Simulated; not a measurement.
# P2Sr3O8, PBE: a self-consistent calculation at fixed positions

Program: an electronic-structure code (development build), plane waves with its own PAW datasets. The cell is strained, with displaced atoms. It was generated, and needn't be a real material.

## Input

Lengths are in Å, energies in eV and positions fractional. Keys for the starting density, mixing and convergence are left out.

```yaml
crystal:
  lattice:
    - [5.385589, -0.000725, 0.004452]
    - [-2.693422, 4.681293, 0.002644]
    - [-2.687556, 1.567553, 6.609108]
  atoms:
    - { symbol: P, position: [0.414066, 0.585277, 0.214817] }
    - { symbol: P, position: [0.589951, 0.396912, 0.763164] }
    - { symbol: Sr, position: [0.961956, 0.979035, 0.986724] }
    - { symbol: Sr, position: [0.181199, 0.762532, 0.622317] }
    - { symbol: Sr, position: [0.830869, 0.231853, 0.372059] }
    - { symbol: O, position: [0.324671, 0.666789, 0.976784] }
    - { symbol: O, position: [0.683822, 0.366783, 0.008105] }
    - { symbol: O, position: [0.27278, 0.69711, 0.300776] }
    - { symbol: O, position: [0.278054, 0.221844, 0.307135] }
    - { symbol: O, position: [0.74558, 0.742642, 0.316095] }
    - { symbol: O, position: [0.730777, 0.261246, 0.702487] }
    - { symbol: O, position: [0.256837, 0.265425, 0.700553] }
    - { symbol: O, position: [0.728698, 0.716748, 0.718496] }
kpoints:
  mp_grid: { grid: [4, 4, 3], shift: [0.0, 0.5, 0.0] }
magnetization:
  spin_polarized: false
scf:
  occupations: { method: fermi_dirac }
  lower_state_search: "off"
hamiltonian:
  pseudopotentials: { kind: paw }
  xc: pbe
basis:
  ecutwfc: 420
```

## Result

- Free energy: -16699.3843 eV per cell, -1284.5680 eV per atom (its zero depends on the PAW datasets)
- Energy extrapolated to zero smearing: -16699.3843 eV per cell
- Valence electrons: 88
- k-points at the start of the run: 24
- Spin: not polarised

Electrons near each atom are the smooth valence density's integral over a sphere (radii in Å: P 1.39, Sr 1.40, O 0.95). The spheres may overlap, only waves up to 11 Å⁻¹ are summed, and the values aren't ionic charges.

| Atom | Electrons |
|---|---|
| P 1 | 8.87 |
| P 2 | 10.03 |
| Sr 3 | 8.06 |
| Sr 4 | 8.08 |
| Sr 5 | 8.09 |
| O 6 | 5.84 |
| O 7 | 5.81 |
| O 8 | 5.89 |
| O 9 | 5.77 |
| O 10 | 5.88 |
| O 11 | 5.93 |
| O 12 | 5.93 |
| O 13 | 6.02 |

Long-wave Fourier components of the smooth valence density, as the integral over the cell of the density times exp(-iG·r), in electrons:

| h k l | d, Å | Re | Im |
|---|---|---|---|
| 0 0 1 | 6.610 | -1.44 | 1.53 |
| 0 1 0 | 4.554 | -6.23 | 0.98 |
| 1 0 0 | 4.546 | -0.35 | 1.63 |
| 1 -1 -1 | 4.544 | -4.59 | 0.33 |
| 0 1 1 | 4.236 | 2.03 | 0.98 |
| 1 -1 0 | 4.224 | 3.62 | 0.07 |
| 1 0 -1 | 4.219 | 2.02 | 2.15 |
| 1 0 1 | 3.402 | -5.86 | 1.98 |
| 0 1 -1 | 3.400 | -3.52 | 2.16 |
| 1 -1 -2 | 3.398 | -1.42 | -1.85 |
| 0 0 2 | 3.305 | -12.0 | 3.50 |
| 0 1 2 | 3.029 | 5.78 | 2.87 |
| 1 -1 1 | 3.023 | 9.92 | 0.30 |
| 1 0 -2 | 3.019 | 8.96 | 0.06 |

This state isn't known to be the ground state.
